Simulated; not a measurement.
# Li2CaF8Hf, a composed functional: a self-consistent calculation at fixed positions

Program: an electronic-structure code (development build), plane waves with its own PAW datasets. The cell is strained, with displaced atoms. It was generated, and needn't be a real material.

## Input

Lengths are in Å, energies in eV and positions fractional. Keys for the starting density, mixing and convergence are left out.

```yaml
crystal:
  lattice:
    - [0.009753, 5.069281, 0.028092]
    - [5.132389, 0.009753, -0.010435]
    - [2.581824, 2.510566, -5.265141]
  atoms:
    - { symbol: Li, position: [0.499724, 0.515919, 0.003545] }
    - { symbol: Ca, position: [0.99455, 0.998689, 0.011611] }
    - { symbol: F, position: [0.521026, 0.672997, 0.169805] }
    - { symbol: F, position: [0.303939, 0.740954, 0.815396] }
    - { symbol: F, position: [0.289363, 0.122199, 0.16019] }
    - { symbol: F, position: [0.871347, 0.472146, 0.835984] }
    - { symbol: F, position: [0.989875, 0.62179, 0.36632] }
    - { symbol: F, position: [0.413693, 0.373987, 0.637305] }
    - { symbol: F, position: [0.653669, 0.038945, 0.34412] }
    - { symbol: F, position: [0.978207, 0.998453, 0.633739] }
    - { symbol: Hf, position: [0.263478, 0.751872, 0.494197] }
    - { symbol: Li, position: [0.744633, 0.252111, 0.481043] }
kpoints:
  mp_grid: { grid: [4, 4, 4], shift: [0.5, 0.0, 0.5] }
magnetization:
  spin_polarized: false
scf:
  occupations: { method: fermi_dirac, width: 0.1005 }
  lower_state_search: "off"
hamiltonian:
  pseudopotentials: { kind: paw }
  xc:
    exchange: { pbe: { weight: 1.0, kappa: 0.873, mu: 0.1198 } }
    correlation: { pbe: { weight: 1.0, beta: 0.0889 } }
basis:
  ecutwfc: 420
```

## Result

- Free energy: -24157.8373 eV per cell, -2013.1531 eV per atom (its zero depends on the PAW datasets)
- Energy extrapolated to zero smearing: -24157.8373 eV per cell
- Valence electrons: 98
- k-points at the start of the run: 32
- Spin: not polarised

Electrons near each atom are the smooth valence density's integral over a sphere (radii in Å: Li 1.40, Ca 1.40, F 0.96, Hf 1.40). The spheres may overlap, only waves up to 11 Å⁻¹ are summed, and the values aren't ionic charges.

| Atom | Electrons |
|---|---|
| Li 1 | 4.94 |
| Ca 2 | 8.52 |
| F 3 | 6.76 |
| F 4 | 6.75 |
| F 5 | 6.74 |
| F 6 | 6.73 |
| F 7 | 6.75 |
| F 8 | 6.75 |
| F 9 | 6.76 |
| F 10 | 6.74 |
| Hf 11 | 24.18 |
| Li 12 | 3.83 |

Long-wave Fourier components of the smooth valence density, as its integral over the cell times exp(-iG·r), in electrons:

| h k l | d, Å | Re | Im |
|---|---|---|---|
| 0 0 1 | 5.274 | -18.1 | -1.77 |
| 0 1 1 | 4.622 | 3.00 | -23.3 |
| 0 1 0 | 4.607 | 3.76 | 24.1 |
| 1 0 0 | 4.589 | 1.21 | -22.1 |
| 1 0 1 | 4.549 | 4.57 | 21.5 |
| 1 1 1 | 3.614 | -13.7 | -1.76 |
| 1 -1 0 | 3.600 | -13.3 | -1.07 |
| 1 -1 -1 | 2.988 | 21.5 | -2.06 |
| 1 1 0 | 2.988 | 26.5 | -0.94 |
| 1 1 2 | 2.974 | 21.5 | -5.67 |
| 1 -1 1 | 2.958 | 23.9 | 0.17 |
| 0 1 2 | 2.906 | -4.92 | 4.07 |
| 1 0 -1 | 2.904 | -2.06 | 5.21 |
| 0 1 -1 | 2.895 | -1.88 | -5.50 |

This state isn't known to be the ground state.
